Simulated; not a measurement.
# OH2, a composed functional: a self-consistent calculation at fixed positions

Program: an electronic-structure code (development build), plane waves with its own PAW datasets. The system is an isolated atom, molecule or cluster in a periodic box.

## Input

Lengths are in Å, energies in eV and positions fractional. Keys for the starting density, mixing and convergence are left out.

```yaml
crystal:
  lattice:
    - [10.30905, 0.0, 0.0]
    - [0.0, 9.365112, 0.0]
    - [0.0, 0.0, 9.08452]
  atoms:
    - { symbol: O, position: [0.500406057, 0.532201733, 0.517752923] }
    - { symbol: H, position: [0.575035248, 0.467798267, 0.493591102] }
    - { symbol: H, position: [0.424964752, 0.468775367, 0.482247077] }
kpoints:
  mp_grid: { grid: [1, 1, 1], shift: [0.0, 0.0, 0.0] }
magnetization:
  spin_polarized: false
scf:
  occupations: { method: cold, width: 0.049 }
  lower_state_search: "off"
hamiltonian:
  pseudopotentials: { kind: paw }
  xc: { exchange: r2scan, correlation: pbe }
basis:
  ecutwfc: 500
```

## Result

- Free energy: -600.3974 eV per cell, -200.1325 eV per atom (its zero depends on the PAW datasets)
- Energy extrapolated to zero smearing: -600.3974 eV per cell
- Valence electrons: 8
- k-points at the start of the run: 1
- Spin: not polarised

Electrons near each atom are the smooth valence density's integral over a sphere (radii in Å: O 0.95, H 0.66). The spheres may overlap, only waves up to 11 Å⁻¹ are summed, and the values aren't ionic charges.

| Atom | Electrons |
|---|---|
| O 1 | 5.90 |
| H 2 | 0.98 |
| H 3 | 0.91 |

Long-wave Fourier components of the smooth valence density, as its integral over the cell times exp(-iG·r), in electrons:

| h k l | d, Å | Re | Im |
|---|---|---|---|
| 1 0 0 | 10.309 | -7.62 | 0.01 |
| 0 1 0 | 9.365 | -7.52 | 1.01 |
| 0 0 1 | 9.085 | -7.59 | 0.60 |
| 1 1 0 | 6.932 | 7.17 | -1.02 |
| 1 -1 0 | 6.932 | 7.17 | 0.99 |
| 1 0 1 | 6.816 | 7.22 | -0.61 |
| 1 0 -1 | 6.816 | 7.25 | 0.58 |
| 0 1 1 | 6.521 | 7.02 | -1.53 |
| 0 1 -1 | 6.521 | 7.28 | -0.39 |
| 1 1 1 | 5.511 | -6.67 | 1.53 |
| 1 1 -1 | 5.511 | -6.95 | 0.41 |
| 1 -1 1 | 5.511 | -6.93 | -0.38 |
| 1 -1 -1 | 5.511 | -6.71 | -1.50 |
| 2 0 0 | 5.154 | 6.61 | -0.03 |

This state isn't known to be the ground state.
